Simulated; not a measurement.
# B2O6Li2Cd2, a composed functional: a self-consistent calculation at fixed positions

Program: an electronic-structure code (development build), plane waves with its own PAW datasets. The cell is strained, with displaced atoms. It was generated, and needn't be a real material.

## Input

Lengths are in Å, energies in eV and positions fractional. Keys for the starting density, mixing and convergence are left out.

```yaml
crystal:
  lattice:
    - [1.887286, 3.936405, 2.59004]
    - [5.907063, -0.132763, 0.128854]
    - [-0.145393, 0.300408, -5.360797]
  atoms:
    - { symbol: B, position: [0.184176, 0.715848, 0.919362] }
    - { symbol: B, position: [0.804602, 0.274206, 0.031035] }
    - { symbol: O, position: [0.337871, 0.86011, 0.823003] }
    - { symbol: O, position: [0.640011, 0.191854, 0.14861] }
    - { symbol: O, position: [0.267057, 0.694446, 0.237515] }
    - { symbol: O, position: [0.708873, 0.312457, 0.774463] }
    - { symbol: Li, position: [0.440349, 0.343078, 0.340944] }
    - { symbol: Li, position: [0.558442, 0.663658, 0.629001] }
    - { symbol: Cd, position: [0.15689, 0.230218, 0.721027] }
    - { symbol: Cd, position: [0.855703, 0.765001, 0.263643] }
    - { symbol: O, position: [0.03105, 0.323127, 0.290172] }
    - { symbol: O, position: [0.964479, 0.685806, 0.713999] }
kpoints:
  mp_grid: { grid: [5, 4, 4], shift: [0.0, 0.0, 0.0] }
magnetization:
  spin_polarized: false
scf:
  occupations: { method: tetrahedron }
  lower_state_search: "off"
hamiltonian:
  pseudopotentials: { kind: paw }
  xc: { exchange: r2scan, correlation: pbe }
total_charge: -1
basis:
  ecutwfc: 500
```

## Result

- Free energy: -20667.5076 eV per cell, -1722.2923 eV per atom (its zero depends on the PAW datasets)
- Valence electrons: 89
- k-points at the start of the run: 42
- Spin: not polarised

Electrons near each atom are the smooth valence density's integral over a sphere (radii in Å: B 1.15, O 0.95, Li 1.40, Cd 1.40). The spheres may overlap, only waves up to 11 Å⁻¹ are summed, and the values aren't ionic charges.

| Atom | Electrons |
|---|---|
| B 1 | 5.01 |
| B 2 | 5.62 |
| O 3 | 5.83 |
| O 4 | 5.88 |
| O 5 | 5.85 |
| O 6 | 6.08 |
| Li 7 | 4.07 |
| Li 8 | 3.92 |
| Cd 9 | 18.93 |
| Cd 10 | 18.86 |
| O 11 | 5.92 |
| O 12 | 6.11 |

Long-wave Fourier components of the smooth valence density, as its integral over the cell times exp(-iG·r), in electrons:

| h k l | d, Å | Re | Im |
|---|---|---|---|
| 0 1 0 | 5.438 | -2.75 | -0.62 |
| 0 0 1 | 4.669 | 0.69 | 0.42 |
| 1 0 -1 | 4.315 | -25.3 | 3.51 |
| 1 1 0 | 4.146 | -11.6 | 1.00 |
| 1 0 0 | 4.113 | 17.9 | -1.14 |
| 1 1 -1 | 3.932 | -15.2 | 2.41 |
| 0 1 1 | 3.841 | 22.9 | 1.63 |
| 0 1 -1 | 3.304 | -14.7 | -2.30 |
| 1 -1 -1 | 3.010 | -10.2 | -2.47 |
| 1 2 0 | 2.830 | -18.4 | -2.30 |
| 1 -1 0 | 2.798 | 5.48 | -3.99 |
| 0 2 0 | 2.719 | -43.8 | 1.19 |
| 1 0 -2 | 2.672 | -18.2 | 2.01 |
| 1 2 -1 | 2.642 | 7.93 | -2.61 |

This state isn't known to be the ground state.
